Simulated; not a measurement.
# Se2HoRb, a composed functional: a self-consistent calculation at fixed positions

Program: an electronic-structure code (development build), plane waves with its own PAW datasets. The cell is strained, with displaced atoms. It was generated, and needn't be a real material.

## Input

Lengths are in Å, energies in eV and positions fractional. Keys for the starting density, mixing and convergence are left out.

```yaml
crystal:
  lattice:
    - [2.061078, 3.609372, 0.009356]
    - [-2.06723, 3.612924, 0.001918]
    - [-2.051173, 1.217744, 7.837345]
  atoms:
    - { symbol: Se, position: [0.247866, 0.502153, 0.679258] }
    - { symbol: Se, position: [0.757664, 0.426777, 0.306666] }
    - { symbol: Ho, position: [0.500802, 0.02934, 0.486067] }
    - { symbol: Rb, position: [0.037091, 0.976455, 0.023065] }
kpoints:
  mp_grid: { grid: [5, 5, 3], shift: [0.5, 0.5, 0.5] }
magnetization:
  spin_polarized: false
scf:
  occupations: { method: fermi_dirac }
  lower_state_search: "off"
hamiltonian:
  pseudopotentials: { kind: paw }
  xc: { exchange: { slater: 0.47, b88: 0.53 }, correlation: pbe }
basis:
  ecutwfc: 420
```

## Result

- Free energy: -25242.2772 eV per cell, -6310.5693 eV per atom (its zero depends on the PAW datasets)
- Energy extrapolated to zero smearing: -25241.9372 eV per cell
- Valence electrons: 62
- k-points at the start of the run: 38
- Spin: not polarised

Electrons near each atom are the smooth valence density's integral over a sphere (radii in Å: Se 1.40, Ho 1.40, Rb 1.40). The spheres may overlap, only waves up to 11 Å⁻¹ are summed, and the values aren't ionic charges.

| Atom | Electrons |
|---|---|
| Se 1 | 15.06 |
| Se 2 | 15.17 |
| Ho 3 | 19.02 |
| Rb 4 | 7.50 |

Long-wave Fourier components of the smooth valence density, as its integral over the cell times exp(-iG·r), in electrons:

| h k l | d, Å | Re | Im |
|---|---|---|---|
| 0 0 1 | 7.839 | -23.3 | -3.31 |
| 0 0 2 | 3.920 | 3.11 | -0.38 |
| 1 1 0 | 3.568 | -4.81 | 3.41 |
| 0 1 1 | 3.545 | -6.05 | 2.55 |
| 1 0 0 | 3.543 | -9.31 | -1.07 |
| 1 1 1 | 3.455 | -3.14 | -8.44 |
| 0 1 0 | 3.432 | -3.18 | -7.12 |
| 1 0 -1 | 3.422 | -2.56 | -0.43 |
| 1 1 -1 | 3.073 | 35.5 | -0.57 |
| 1 0 1 | 3.065 | 37.8 | 0.11 |
| 0 1 2 | 3.060 | 35.7 | 5.02 |
| 1 1 2 | 2.869 | 1.85 | 2.25 |
| 0 1 -1 | 2.854 | 3.47 | 6.89 |
| 1 0 -2 | 2.843 | 5.59 | 0.99 |

This state isn't known to be the ground state.
